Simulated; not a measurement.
# P8B4, a composed functional: a self-consistent calculation at fixed positions

Program: an electronic-structure code (development build), plane waves with its own PAW datasets. The cell is a known structure type with other elements put in, then strained and with its atoms displaced. It was generated, and needn't be a real material.

## Input

Lengths are in Å, energies in eV and positions fractional. Keys for the starting density, mixing and convergence are left out.

```yaml
crystal:
  lattice:
    - [5.268207, -0.008498, 0.004068]
    - [-0.008498, 5.289229, 0.001925]
    - [0.004068, 0.001925, 5.277739]
  atoms:
    - { symbol: P, position: [0.391094, 0.399566, 0.386149] }
    - { symbol: P, position: [0.111403, 0.623201, 0.897183] }
    - { symbol: P, position: [0.926553, 0.043714, 0.590584] }
    - { symbol: P, position: [0.631521, 0.871281, 0.10034] }
    - { symbol: P, position: [0.589236, 0.643214, 0.6199] }
    - { symbol: P, position: [0.912486, 0.432802, 0.134984] }
    - { symbol: P, position: [0.138763, 0.905929, 0.392698] }
    - { symbol: P, position: [0.337468, 0.105315, 0.903849] }
    - { symbol: B, position: [0.987051, 0.016997, 0.020882] }
    - { symbol: B, position: [0.507086, 0.006328, 0.482131] }
    - { symbol: B, position: [0.564864, 0.486476, 0.938248] }
    - { symbol: B, position: [0.044665, 0.487956, 0.475745] }
kpoints:
  mp_grid: { grid: [4, 4, 4], shift: [0.0, 0.5, 0.5] }
magnetization:
  spin_polarized: false
scf:
  occupations: { method: fermi_dirac }
  lower_state_search: "off"
hamiltonian:
  pseudopotentials: { kind: paw }
  xc: { exchange: r2scan, correlation: pbe }
basis:
  ecutwfc: 500
```

## Result

- Free energy: -6688.0924 eV per cell, -557.3410 eV per atom (its zero depends on the PAW datasets)
- Energy extrapolated to zero smearing: -6688.0332 eV per cell
- Valence electrons: 52
- k-points at the start of the run: 32
- Spin: not polarised

Electrons near each atom are the smooth valence density's integral over a sphere (radii in Å: P 1.39, B 1.15). The spheres may overlap, only waves up to 11 Å⁻¹ are summed, and the values aren't ionic charges.

| Atom | Electrons |
|---|---|
| P 1 | 5.00 |
| P 2 | 5.01 |
| P 3 | 5.41 |
| P 4 | 4.83 |
| P 5 | 5.16 |
| P 6 | 5.31 |
| P 7 | 5.64 |
| P 8 | 4.76 |
| B 9 | 2.89 |
| B 10 | 2.78 |
| B 11 | 2.81 |
| B 12 | 2.86 |

Long-wave Fourier components of the smooth valence density, as its integral over the cell times exp(-iG·r), in electrons:

| h k l | d, Å | Re | Im |
|---|---|---|---|
| 0 1 0 | 5.289 | 0.77 | 2.40 |
| 0 0 1 | 5.278 | -0.30 | -0.81 |
| 1 0 0 | 5.268 | 1.35 | -1.80 |
| 1 -1 0 | 3.739 | 2.43 | -0.24 |
| 0 1 1 | 3.737 | -1.87 | 0.08 |
| 0 1 -1 | 3.735 | 0.03 | -0.20 |
| 1 0 1 | 3.731 | 0.82 | 0.23 |
| 1 1 0 | 3.727 | -0.68 | -0.78 |
| 1 0 -1 | 3.726 | 0.46 | 2.40 |
| 1 -1 1 | 3.052 | -1.15 | 0.33 |
| 1 -1 -1 | 3.050 | -1.65 | -2.72 |
| 1 1 1 | 3.046 | -1.60 | 0.41 |
| 1 1 -1 | 3.042 | -2.26 | -1.92 |
| 0 2 0 | 2.645 | 7.22 | 0.23 |

This state isn't known to be the ground state.
